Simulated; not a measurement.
# BaTiF3, r2SCANh: a self-consistent calculation at fixed positions

Program: an electronic-structure code (development build), plane waves with its own PAW datasets. The cell is a known structure type with other elements put in, at an estimated volume. It was generated, and needn't be a real material.

## Input

Lengths are in Å, energies in eV and positions fractional. Keys for the starting density, mixing and convergence are left out.

```yaml
crystal:
  lattice:
    - [4.17353167, 0.0, 0.0]
    - [0.0, 4.17353167, 0.0]
    - [0.0, 0.0, 4.17353167]
  atoms:
    - { symbol: Ba, position: [0.5, 0.5, 0.5] }
    - { symbol: Ti, position: [0.0, 0.0, 0.0], spin: 1.0 }
    - { symbol: F, position: [0.5, 0.0, 0.0] }
    - { symbol: F, position: [0.0, 0.5, 0.0] }
    - { symbol: F, position: [0.0, 0.0, 0.5] }
kpoints:
  mp_grid: { grid: [3, 3, 3], shift: [0, 0, 0] }
magnetization:
  spin_polarized: true
scf:
  occupations: { method: fermi_dirac }
hamiltonian:
  pseudopotentials: { kind: paw }
  xc: r2scanh
basis:
  ecutwfc: 500
```

## Result

The hybrid ran on the mesh above. Its free energy and density were then corrected to a 4×4×4 mesh, by adding the change that an r2SCAN run showed between the two meshes.

- Free energy: -10903.2059 eV per cell, -2180.6412 eV per atom (its zero depends on the PAW datasets)
- Valence electrons: 43
- Spin: collinear
- Total spin moment of the cell: about 2.8 μB

Electrons near each atom are the smooth valence density's integral over a sphere (radii in Å: Ba 1.40, Ti 1.40, F 0.96). The spheres may overlap, only waves up to 11 Å⁻¹ are summed, and the values aren't ionic charges. The spin moments are the program's own, from other spheres that don't overlap.

| Atom | Electrons | Spin moment, μB |
|---|---|---|
| Ba 1 | 7.39 | 0.10 |
| Ti 2 | 11.45 | 1.58 |
| F 3 | 6.79 | 0.05 |
| F 4 | 6.79 | 0.06 |
| F 5 | 6.79 | 0.05 |

Long-wave Fourier components of the smooth valence density, as its integral over the cell times exp(-iG·r), in electrons:

| h k l | d, Å | Re | Im |
|---|---|---|---|
| 0 0 1 | 4.173 | 9.95 | 0.00 |
| 0 1 0 | 4.173 | 9.93 | 0.00 |
| 1 0 0 | 4.173 | 9.95 | 0.00 |
| 0 1 1 | 2.951 | 5.26 | 0.00 |
| 0 1 -1 | 2.951 | 5.26 | 0.00 |
| 1 0 1 | 2.951 | 5.28 | 0.00 |
| 1 0 -1 | 2.951 | 5.28 | 0.00 |
| 1 1 0 | 2.951 | 5.26 | 0.00 |
| 1 -1 0 | 2.951 | 5.26 | 0.00 |
| 1 1 1 | 2.410 | -10.2 | 0.00 |
| 1 1 -1 | 2.410 | -10.2 | 0.00 |
| 1 -1 1 | 2.410 | -10.2 | 0.00 |
| 1 -1 -1 | 2.410 | -10.2 | 0.00 |
| 0 0 2 | 2.087 | 19.0 | 0.00 |

This state isn't known to be the ground state. A hybrid can settle in a wrong state on a partly filled d or f shell, so these values are doubtful.
